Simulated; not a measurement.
# Mg2Sb2Ba, r2SCAN: a self-consistent calculation at fixed positions

Program: an electronic-structure code (development build), plane waves with its own PAW datasets. The cell is strained, with displaced atoms. It was generated, and needn't be a real material.

## Input

Lengths are in Å, energies in eV and positions fractional. Keys for the starting density, mixing and convergence are left out.

```yaml
crystal:
  lattice:
    - [2.318385, 4.040598, 0.005719]
    - [-2.360577, 4.064958, 0.004883]
    - [0.001419, 0.010394, 7.941495]
  atoms:
    - { symbol: Mg, position: [0.374847, 0.263182, 0.64329] }
    - { symbol: Mg, position: [0.661915, 0.709791, 0.384173] }
    - { symbol: Sb, position: [0.371411, 0.285011, 0.290522] }
    - { symbol: Sb, position: [0.760661, 0.688998, 0.710796] }
    - { symbol: Ba, position: [0.96564, 0.993821, 0.996928] }
kpoints:
  mp_grid: { grid: [5, 5, 3], shift: [0.0, 0.5, 0.5] }
magnetization:
  spin_polarized: false
scf:
  occupations: { method: fermi_dirac }
  lower_state_search: "off"
hamiltonian:
  pseudopotentials: { kind: paw }
  xc: r2scan
basis:
  ecutwfc: 500
```

## Result

- Free energy: -22818.4529 eV per cell, -4563.6906 eV per atom (its zero depends on the PAW datasets)
- Energy extrapolated to zero smearing: -22818.4525 eV per cell
- Valence electrons: 60
- k-points at the start of the run: 38
- Spin: not polarised

Electrons near each atom are the smooth valence density's integral over a sphere (radii in Å: Mg 1.40, Sb 1.40, Ba 1.40). The spheres may overlap, only waves up to 11 Å⁻¹ are summed, and the values aren't ionic charges.

| Atom | Electrons |
|---|---|
| Mg 1 | 9.13 |
| Mg 2 | 9.09 |
| Sb 3 | 13.36 |
| Sb 4 | 13.48 |
| Ba 5 | 7.38 |

Long-wave Fourier components of the smooth valence density, as its integral over the cell times exp(-iG·r), in electrons:

| h k l | d, Å | Re | Im |
|---|---|---|---|
| 0 0 1 | 7.941 | -11.3 | 1.25 |
| 0 1 0 | 4.071 | -3.89 | -0.54 |
| 1 1 0 | 4.053 | -22.3 | 7.45 |
| 1 0 0 | 4.034 | -11.6 | 5.36 |
| 0 0 2 | 3.971 | -15.1 | 0.52 |
| 0 1 1 | 3.624 | -0.41 | -1.13 |
| 0 1 -1 | 3.621 | 16.2 | 0.31 |
| 1 1 1 | 3.614 | 18.4 | -4.01 |
| 1 1 -1 | 3.606 | 12.0 | 4.51 |
| 1 0 1 | 3.599 | 3.69 | 4.95 |
| 1 0 -1 | 3.594 | 21.1 | -7.27 |
| 0 1 2 | 2.844 | 1.81 | 2.30 |
| 0 1 -2 | 2.841 | 13.0 | 3.13 |
| 1 1 2 | 2.840 | 20.1 | -3.65 |

This state isn't known to be the ground state.
